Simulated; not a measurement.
# SbY, PBE: a self-consistent calculation at fixed positions

Program: an electronic-structure code (development build), plane waves with its own PAW datasets. The system is an isolated atom, molecule or cluster in a periodic box.

## Input

Lengths are in Å, energies in eV and positions fractional. Keys for the starting density, mixing and convergence are left out.

```yaml
crystal:
  lattice:
    - [8.581311, 0.0, 0.0]
    - [0.0, 9.921641, 0.0]
    - [0.0, 0.0, 6.056877]
  atoms:
    - { symbol: Sb, position: [0.65767, 0.069633, 0.227698] }
    - { symbol: "Y", position: [0.945968, 0.959642, 0.096099] }
kpoints:
  mp_grid: { grid: [1, 1, 1], shift: [0.0, 0.0, 0.0] }
magnetization:
  spin_polarized: false
scf:
  occupations: { method: fermi_dirac }
  lower_state_search: "off"
hamiltonian:
  pseudopotentials: { kind: paw }
  xc: pbe
basis:
  ecutwfc: 420
```

## Result

- Free energy: -10329.0347 eV per cell, -5164.5173 eV per atom (its zero depends on the PAW datasets)
- Energy extrapolated to zero smearing: -10328.9156 eV per cell
- Valence electrons: 26
- k-points at the start of the run: 1
- Spin: not polarised

Electrons near each atom are the smooth valence density's integral over a sphere (radii in Å: Sb 1.40, Y 1.40). The spheres may overlap, only waves up to 11 Å⁻¹ are summed, and the values aren't ionic charges.

| Atom | Electrons |
|---|---|
| Sb 1 | 13.00 |
| Y 2 | 8.78 |

Long-wave Fourier components of the smooth valence density, as its integral over the cell times exp(-iG·r), in electrons:

| h k l | d, Å | Re | Im |
|---|---|---|---|
| 0 1 0 | 9.922 | 22.5 | -3.63 |
| 1 0 0 | 8.581 | 1.18 | 15.1 |
| 1 1 0 | 6.490 | 5.45 | 18.1 |
| 1 -1 0 | 6.490 | -2.60 | 8.01 |
| 0 0 1 | 6.057 | 8.70 | -17.8 |
| 0 1 1 | 5.170 | 3.77 | -14.6 |
| 0 1 -1 | 5.170 | 11.9 | 16.4 |
| 0 2 0 | 4.961 | 14.7 | -5.37 |
| 1 0 1 | 4.948 | 16.7 | 6.00 |
| 1 0 -1 | 4.948 | -6.71 | 1.17 |
| 1 1 1 | 4.428 | 18.4 | 3.12 |
| 1 1 -1 | 4.428 | -8.90 | 6.80 |
| 1 -1 1 | 4.428 | 11.1 | 7.01 |
| 1 -1 -1 | 4.428 | -2.15 | -4.09 |

This state isn't known to be the ground state.
